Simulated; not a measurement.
# Dy2Te2Si2, PBE: a self-consistent calculation at fixed positions

Program: an electronic-structure code (development build), plane waves with its own PAW datasets. The cell is a known structure type with other elements put in, then strained and with its atoms displaced. It was generated, and needn't be a real material.

## Input

Lengths are in Å, energies in eV and positions fractional. Keys for the starting density, mixing and convergence are left out.

```yaml
crystal:
  lattice:
    - [3.839486, 0.067715, -0.041033]
    - [0.067715, 3.91116, -0.066549]
    - [-0.105518, -0.171132, 9.928958]
  atoms:
    - { symbol: Dy, position: [0.318047, 0.176273, 0.711603], spin: 5.0 }
    - { symbol: Dy, position: [0.800082, 0.76207, 0.260902], spin: -5.0 }
    - { symbol: Te, position: [0.296794, 0.286648, 0.153407] }
    - { symbol: Te, position: [0.726469, 0.763085, 0.829135] }
    - { symbol: Si, position: [0.775657, 0.241882, 0.517064] }
    - { symbol: Si, position: [0.270818, 0.767121, 0.503251] }
kpoints:
  mp_grid: { grid: [5, 5, 2], shift: [0.5, 0.0, 0.0] }
magnetization:
  spin_polarized: true
scf:
  occupations: { method: fermi_dirac }
hamiltonian:
  pseudopotentials: { kind: paw }
  xc: pbe
basis:
  ecutwfc: 420
```

## Result

- Free energy: -36444.6697 eV per cell, -6074.1116 eV per atom (its zero depends on the PAW datasets)
- Energy extrapolated to zero smearing: -36444.4891 eV per cell
- Valence electrons: 80
- k-points at the start of the run: 26
- Spin: collinear
- Total spin moment of the cell: about 0.1 μB

Electrons near each atom are the smooth valence density's integral over a sphere (radii in Å: Dy 1.40, Te 1.40, Si 1.40). The spheres may overlap, only waves up to 11 Å⁻¹ are summed, and the values aren't ionic charges. The spin moments are the program's own, from other spheres that don't overlap.

| Atom | Electrons | Spin moment, μB |
|---|---|---|
| Dy 1 | 18.20 | 4.78 |
| Dy 2 | 17.89 | -4.75 |
| Te 3 | 14.29 | -0.01 |
| Te 4 | 14.32 | 0.01 |
| Si 5 | 3.24 | 0.01 |
| Si 6 | 3.27 | 0.00 |

Long-wave Fourier components of the smooth valence density, as its integral over the cell times exp(-iG·r), in electrons:

| h k l | d, Å | Re | Im |
|---|---|---|---|
| 0 0 1 | 9.923 | 2.88 | 0.84 |
| 0 0 2 | 4.962 | -37.3 | -7.32 |
| 0 1 0 | 3.908 | 6.41 | 1.71 |
| 1 0 0 | 3.837 | -6.50 | 0.87 |
| 0 1 -1 | 3.678 | -11.2 | -6.89 |
| 1 0 -1 | 3.604 | -9.16 | 10.3 |
| 0 1 1 | 3.595 | 5.29 | 9.17 |
| 1 0 1 | 3.554 | 6.14 | -7.44 |
| 0 0 3 | 3.308 | -10.9 | 0.35 |
| 0 1 -2 | 3.121 | 18.9 | -4.64 |
| 1 0 -2 | 3.066 | 26.1 | -8.18 |
| 0 1 2 | 3.021 | -29.2 | -4.25 |
| 1 0 2 | 3.006 | -20.5 | 0.66 |
| 1 1 0 | 2.786 | -37.5 | 7.60 |

This state isn't known to be the ground state. An open f shell has many self-consistent states, and a run often ends in a higher one.
